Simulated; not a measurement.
# Au2Ag2As4, PBE: a self-consistent calculation at fixed positions

Program: an electronic-structure code (development build), plane waves with its own PAW datasets. The cell is a known structure type with other elements put in, at an estimated volume. It was generated, and needn't be a real material.

## Input

Lengths are in Å, energies in eV and positions fractional. Keys for the starting density, mixing and convergence are left out.

```yaml
crystal:
  lattice:
    - [4.65251, 0.0, 0.0]
    - [0.0, 4.012381, 0.0]
    - [0.004712, 0.0, 6.752677]
  atoms:
    - { symbol: Au, position: [0.0, 0.0, 0.0] }
    - { symbol: Au, position: [0.0, 0.0, 0.5] }
    - { symbol: Ag, position: [0.5, 0.5, 0.0] }
    - { symbol: Ag, position: [0.5, 0.5, 0.5] }
    - { symbol: As, position: [0.6277, 0.0, 0.2509] }
    - { symbol: As, position: [0.3723, 0.0, 0.7491] }
    - { symbol: As, position: [0.1089, 0.5, 0.2582] }
    - { symbol: As, position: [0.8911, 0.5, 0.7418] }
kpoints:
  mp_grid: { grid: [4, 5, 3], shift: [0.5, 0.5, 0.5] }
magnetization:
  spin_polarized: false
scf:
  occupations: { method: fermi_dirac }
  lower_state_search: "off"
hamiltonian:
  pseudopotentials: { kind: paw }
  xc: pbe
basis:
  ecutwfc: 420
```

## Result

- Free energy: -60899.5595 eV per cell, -7612.4449 eV per atom (its zero depends on the PAW datasets)
- Energy extrapolated to zero smearing: -60899.5202 eV per cell
- Valence electrons: 136
- k-points at the start of the run: 18
- Spin: not polarised

Electrons near each atom are the smooth valence density's integral over a sphere (radii in Å: Au 1.40, Ag 1.40, As 1.40). The spheres may overlap, only waves up to 11 Å⁻¹ are summed, and the values aren't ionic charges.

| Atom | Electrons |
|---|---|
| Au 1 | 18.17 |
| Au 2 | 18.24 |
| Ag 3 | 18.34 |
| Ag 4 | 18.42 |
| As 5 | 14.36 |
| As 6 | 14.36 |
| As 7 | 14.27 |
| As 8 | 14.27 |

Long-wave Fourier components of the smooth valence density, as its integral over the cell times exp(-iG·r), in electrons:

| h k l | d, Å | Re | Im |
|---|---|---|---|
| 0 0 1 | 6.753 | -1.54 | 0.00 |
| 1 0 0 | 4.652 | 1.01 | 0.00 |
| 0 1 0 | 4.012 | -1.20 | 0.00 |
| 1 0 1 | 3.832 | 1.19 | 0.00 |
| 1 0 -1 | 3.830 | -2.82 | 0.00 |
| 0 1 1 | 3.449 | 1.00 | 0.00 |
| 0 1 -1 | 3.449 | 1.00 | 0.00 |
| 0 0 2 | 3.376 | 10.0 | 0.00 |
| 1 1 0 | 3.038 | 19.3 | 0.00 |
| 1 -1 0 | 3.038 | 19.3 | 0.00 |
| 1 1 1 | 2.771 | 26.5 | 0.00 |
| 1 -1 1 | 2.771 | 26.5 | 0.00 |
| 1 1 -1 | 2.770 | -24.8 | 0.00 |
| 1 -1 -1 | 2.770 | -24.8 | 0.00 |

This state isn't known to be the ground state.
